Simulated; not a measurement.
# K4Cu4S4, r2SCAN: a self-consistent calculation at fixed positions

Program: an electronic-structure code (development build), plane waves with its own PAW datasets. The cell is a known structure type with other elements put in, at an estimated volume. It was generated, and needn't be a real material. It carries a charge of +1 e.

## Input

Lengths are in Å, energies in eV and positions fractional. Keys for the starting density, mixing and convergence are left out.

```yaml
crystal:
  lattice:
    - [5.98773, 0.0, 0.0]
    - [0.0, 4.052446, 0.0]
    - [0.0, 0.0, 12.385612]
  atoms:
    - { symbol: K, position: [0.37413, 0.25, 0.65349] }
    - { symbol: K, position: [0.12587, 0.75, 0.15349] }
    - { symbol: K, position: [0.87413, 0.25, 0.84651] }
    - { symbol: K, position: [0.62587, 0.75, 0.34651] }
    - { symbol: Cu, position: [0.92535, 0.25, 0.53337] }
    - { symbol: Cu, position: [0.57465, 0.75, 0.03337] }
    - { symbol: Cu, position: [0.42535, 0.25, 0.96663] }
    - { symbol: Cu, position: [0.07465, 0.75, 0.46663] }
    - { symbol: S, position: [0.17383, 0.25, 0.3779] }
    - { symbol: S, position: [0.32617, 0.75, 0.8779] }
    - { symbol: S, position: [0.67383, 0.25, 0.1221] }
    - { symbol: S, position: [0.82617, 0.75, 0.6221] }
kpoints:
  mp_grid: { grid: [3, 5, 2], shift: [0.5, 0.0, 0.5] }
magnetization:
  spin_polarized: false
scf:
  occupations: { method: fermi_dirac }
  lower_state_search: "off"
hamiltonian:
  pseudopotentials: { kind: paw }
  xc: r2scan
total_charge: 1
basis:
  ecutwfc: 500
```

## Result

- Free energy: -36333.3577 eV per cell, -3027.7798 eV per atom (its zero depends on the PAW datasets)
- Energy extrapolated to zero smearing: -36333.3202 eV per cell
- Valence electrons: 135
- k-points at the start of the run: 6
- Spin: not polarised

Electrons near each atom are the smooth valence density's integral over a sphere (radii in Å: K 1.40, Cu 1.40, S 1.32). The spheres may overlap, only waves up to 11 Å⁻¹ are summed, and the values aren't ionic charges.

| Atom | Electrons |
|---|---|
| K 1 | 7.80 |
| K 2 | 7.80 |
| K 3 | 7.80 |
| K 4 | 7.80 |
| Cu 5 | 18.57 |
| Cu 6 | 18.57 |
| Cu 7 | 18.57 |
| Cu 8 | 18.57 |
| S 9 | 5.27 |
| S 10 | 5.27 |
| S 11 | 5.27 |
| S 12 | 5.27 |

Long-wave Fourier components of the smooth valence density, as the integral over the cell of the density times exp(-iG·r), in electrons:

| h k l | d, Å | Re | Im |
|---|---|---|---|
| 0 0 2 | 6.193 | 54.8 | 0.00 |
| 1 0 1 | 5.391 | -55.2 | 0.00 |
| 1 0 -1 | 5.391 | -55.2 | 0.00 |
| 1 0 2 | 4.305 | 9.60 | 0.00 |
| 1 0 -2 | 4.305 | -9.60 | 0.00 |
| 0 1 1 | 3.852 | 22.8 | 0.00 |
| 0 1 -1 | 3.852 | -22.8 | 0.00 |
| 1 0 3 | 3.399 | -55.4 | 0.00 |
| 1 0 -3 | 3.399 | -55.4 | 0.00 |
| 1 1 1 | 3.239 | -10.1 | 0.00 |
| 1 1 -1 | 3.239 | -10.1 | 0.00 |
| 1 -1 1 | 3.239 | 10.1 | 0.00 |
| 1 -1 -1 | 3.239 | 10.1 | 0.00 |
| 0 0 4 | 3.096 | 12.9 | 0.00 |

This state isn't known to be the ground state.
